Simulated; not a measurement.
# Cs3I9Sb2, r2SCAN: a self-consistent calculation at fixed positions

Program: an electronic-structure code (development build), plane waves with its own PAW datasets. The cell matches entry 1537132 of the Crystallography Open Database, at 1.038 times its volume per atom.

## Input

Lengths are in Å, energies in eV and positions fractional. Keys for the starting density, mixing and convergence are left out.

```yaml
crystal:
  lattice:
    - [8.5673089, 0.0, 0.0]
    - [-4.28365445, 7.41950217, 0.0]
    - [0.0, 0.0, 10.52989101]
  atoms:
    - { symbol: Cs, position: [0.6667, 0.3333, 0.672] }
    - { symbol: Cs, position: [0.3333, 0.6667, 0.328] }
    - { symbol: Cs, position: [0.0, 0.0, 0.0] }
    - { symbol: I, position: [0.5, 0.5, 0.0] }
    - { symbol: I, position: [0.5, 0.0, 0.0] }
    - { symbol: I, position: [0.0, 0.5, 0.0] }
    - { symbol: Sb, position: [0.6667, 0.3333, 0.196] }
    - { symbol: Sb, position: [0.3333, 0.6667, 0.804] }
    - { symbol: I, position: [0.149, 0.851, 0.646] }
    - { symbol: I, position: [0.149, 0.298, 0.646] }
    - { symbol: I, position: [0.702, 0.851, 0.646] }
    - { symbol: I, position: [0.851, 0.149, 0.354] }
    - { symbol: I, position: [0.298, 0.149, 0.354] }
    - { symbol: I, position: [0.851, 0.702, 0.354] }
kpoints:
  mp_grid: { grid: [3, 3, 2], shift: [0.0, 0.0, 0.0] }
magnetization:
  spin_polarized: false
scf:
  occupations: { method: fermi_dirac }
  lower_state_search: "off"
hamiltonian:
  pseudopotentials: { kind: paw }
  xc: r2scan
basis:
  ecutwfc: 500
```

## Result

- Free energy: -97820.9671 eV per cell, -6987.2119 eV per atom (its zero depends on the PAW datasets)
- Energy extrapolated to zero smearing: -97820.9632 eV per cell
- Valence electrons: 210
- k-points at the start of the run: 8
- Spin: not polarised

Electrons near each atom are the smooth valence density's integral over a sphere (radii in Å: Cs 1.40, I 1.40, Sb 1.40). The spheres may overlap, only waves up to 11 Å⁻¹ are summed, and the values aren't ionic charges.

| Atom | Electrons |
|---|---|
| Cs 1 | 6.65 |
| Cs 2 | 6.65 |
| Cs 3 | 6.65 |
| I 4 | 15.07 |
| I 5 | 15.07 |
| I 6 | 15.07 |
| Sb 7 | 12.66 |
| Sb 8 | 12.66 |
| I 9 | 15.03 |
| I 10 | 15.03 |
| I 11 | 15.03 |
| I 12 | 15.03 |
| I 13 | 15.03 |
| I 14 | 15.03 |

Long-wave Fourier components of the smooth valence density, as its integral over the cell times exp(-iG·r), in electrons:

| h k l | d, Å | Re | Im |
|---|---|---|---|
| 0 0 1 | 10.530 | -0.68 | 0.00 |
| 1 -1 0 | 7.420 | -1.35 | 0.00 |
| 1 0 0 | 7.420 | -1.33 | 0.00 |
| 0 1 0 | 7.420 | -1.33 | 0.00 |
| 1 -1 1 | 6.065 | -51.2 | 0.00 |
| 1 -1 -1 | 6.065 | 0.81 | 0.00 |
| 0 1 1 | 6.065 | -51.2 | 0.00 |
| 0 1 -1 | 6.065 | 0.81 | 0.00 |
| 1 0 1 | 6.065 | 0.81 | 0.00 |
| 1 0 -1 | 6.065 | -51.2 | 0.00 |
| 0 0 2 | 5.265 | 0.68 | 0.00 |
| 1 -1 2 | 4.294 | -5.43 | 0.00 |
| 1 -1 -2 | 4.294 | -0.06 | 0.00 |
| 0 1 2 | 4.294 | -5.45 | 0.00 |

This state isn't known to be the ground state.
